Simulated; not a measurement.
# Ag2Sm2, PBE: a self-consistent calculation at fixed positions

Program: an electronic-structure code (development build), plane waves with its own PAW datasets. The cell is strained, with displaced atoms. It was generated, and needn't be a real material.

## Input

Lengths are in Å, energies in eV and positions fractional. Keys for the starting density, mixing and convergence are left out.

```yaml
crystal:
  lattice:
    - [3.632565, -0.009033, -3.714618]
    - [-5.2e-05, 3.562107, 0.00898]
    - [3.722786, 0.008928, 3.804839]
  atoms:
    - { symbol: Ag, position: [0.01893, 0.004639, 0.985451] }
    - { symbol: Ag, position: [0.493287, 0.990119, 0.505206] }
    - { symbol: Sm, position: [0.001939, 0.494722, 0.48774] }
    - { symbol: Sm, position: [0.491039, 0.481892, 0.996522] }
kpoints:
  mp_grid: { grid: [4, 5, 4], shift: [0.0, 0.5, 0.5] }
magnetization:
  spin_polarized: false
scf:
  occupations: { method: fermi_dirac }
  lower_state_search: "off"
hamiltonian:
  pseudopotentials: { kind: paw }
  xc: pbe
basis:
  ecutwfc: 420
```

## Result

- Free energy: -31662.2292 eV per cell, -7915.5573 eV per atom (its zero depends on the PAW datasets)
- Energy extrapolated to zero smearing: -31661.4166 eV per cell
- Valence electrons: 70
- k-points at the start of the run: 40
- Spin: not polarised

Electrons near each atom are the smooth valence density's integral over a sphere (radii in Å: Ag 1.40, Sm 1.40). The spheres may overlap, only waves up to 11 Å⁻¹ are summed, and the values aren't ionic charges.

| Atom | Electrons |
|---|---|
| Ag 1 | 18.13 |
| Ag 2 | 18.12 |
| Sm 3 | 13.70 |
| Sm 4 | 13.71 |

Long-wave Fourier components of the smooth valence density, as its integral over the cell times exp(-iG·r), in electrons:

| h k l | d, Å | Re | Im |
|---|---|---|---|
| 0 0 1 | 5.322 | -0.03 | 1.35 |
| 1 0 0 | 5.194 | -0.08 | -3.52 |
| 1 0 -1 | 3.759 | 7.84 | -1.38 |
| 1 0 1 | 3.677 | 8.21 | -1.74 |
| 0 1 0 | 3.562 | 8.23 | -1.01 |
| 0 1 1 | 2.965 | 0.01 | 0.18 |
| 0 1 -1 | 2.955 | -0.01 | -3.84 |
| 1 -1 0 | 2.942 | -0.05 | -0.97 |
| 1 1 0 | 2.933 | -0.19 | -1.87 |
| 0 0 2 | 2.661 | 37.8 | 2.84 |
| 2 0 0 | 2.597 | 36.8 | -1.04 |
| 1 -1 -1 | 2.592 | 36.9 | -3.36 |
| 1 1 -1 | 2.579 | 36.5 | -0.45 |
| 1 -1 1 | 2.558 | 36.7 | -0.59 |

This state isn't known to be the ground state.
